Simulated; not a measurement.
# Pb2RhTeO6, PBE: a self-consistent calculation at fixed positions

Program: an electronic-structure code (development build), plane waves with its own PAW datasets. The cell is a known structure type with other elements put in, at an estimated volume. It was generated, and needn't be a real material.

## Input

Lengths are in Å, energies in eV and positions fractional. Keys for the starting density, mixing and convergence are left out.

```yaml
crystal:
  lattice:
    - [-2.871741, 2.871741, 4.060036]
    - [2.871741, -2.871741, 4.060036]
    - [2.871741, 2.871741, -4.060036]
  atoms:
    - { symbol: Pb, position: [0.25, 0.75, 0.5] }
    - { symbol: Pb, position: [0.75, 0.25, 0.5] }
    - { symbol: Rh, position: [0.0, 0.0, 0.0] }
    - { symbol: Te, position: [0.5, 0.5, 0.0] }
    - { symbol: O, position: [0.26145, 0.26145, 0.5229] }
    - { symbol: O, position: [0.26145, 0.73855, 0.0] }
    - { symbol: O, position: [0.73855, 0.73855, 0.4771] }
    - { symbol: O, position: [0.73855, 0.26145, 0.0] }
    - { symbol: O, position: [0.2596, 0.2596, 0.0] }
    - { symbol: O, position: [0.7404, 0.7404, 0.0] }
kpoints:
  mp_grid: { grid: [4, 4, 5], shift: [0.5, 0.5, 0.0] }
magnetization:
  spin_polarized: false
scf:
  occupations: { method: cold, width: 0.0287 }
  lower_state_search: "off"
hamiltonian:
  pseudopotentials: { kind: paw }
  xc: pbe
basis:
  ecutwfc: 420
```

## Result

- Free energy: -40593.3770 eV per cell, -4059.3377 eV per atom (its zero depends on the PAW datasets)
- Energy extrapolated to zero smearing: -40593.3769 eV per cell
- Valence electrons: 97
- k-points at the start of the run: 26
- Spin: not polarised

Electrons near each atom are the smooth valence density's integral over a sphere (radii in Å: Pb 1.40, Rh 1.40, Te 1.40, O 0.95). The spheres may overlap, only waves up to 11 Å⁻¹ are summed, and the values aren't ionic charges.

| Atom | Electrons |
|---|---|
| Pb 1 | 11.73 |
| Pb 2 | 11.73 |
| Rh 3 | 16.26 |
| Te 4 | 15.22 |
| O 5 | 5.70 |
| O 6 | 5.70 |
| O 7 | 5.70 |
| O 8 | 5.70 |
| O 9 | 5.70 |
| O 10 | 5.70 |

Long-wave Fourier components of the smooth valence density, as its integral over the cell times exp(-iG·r), in electrons:

| h k l | d, Å | Re | Im |
|---|---|---|---|
| 0 1 0 | 4.689 | -0.63 | 0.00 |
| 0 1 -1 | 4.689 | -0.63 | 0.00 |
| 1 0 0 | 4.689 | -0.63 | 0.00 |
| 1 0 -1 | 4.689 | -0.63 | 0.00 |
| 0 0 1 | 4.061 | 15.6 | 0.00 |
| 1 -1 0 | 4.061 | 15.6 | 0.00 |
| 1 1 -1 | 4.060 | 15.6 | 0.00 |
| 1 -1 1 | 2.872 | 24.7 | 0.00 |
| 1 -1 -1 | 2.872 | 24.7 | 0.00 |
| 0 2 -1 | 2.871 | 24.6 | 0.00 |
| 1 1 0 | 2.871 | 24.6 | 0.00 |
| 1 1 -2 | 2.871 | 24.6 | 0.00 |
| 2 0 -1 | 2.871 | 24.6 | 0.00 |
| 2 -1 -1 | 2.449 | 1.81 | 0.00 |

This state isn't known to be the ground state.
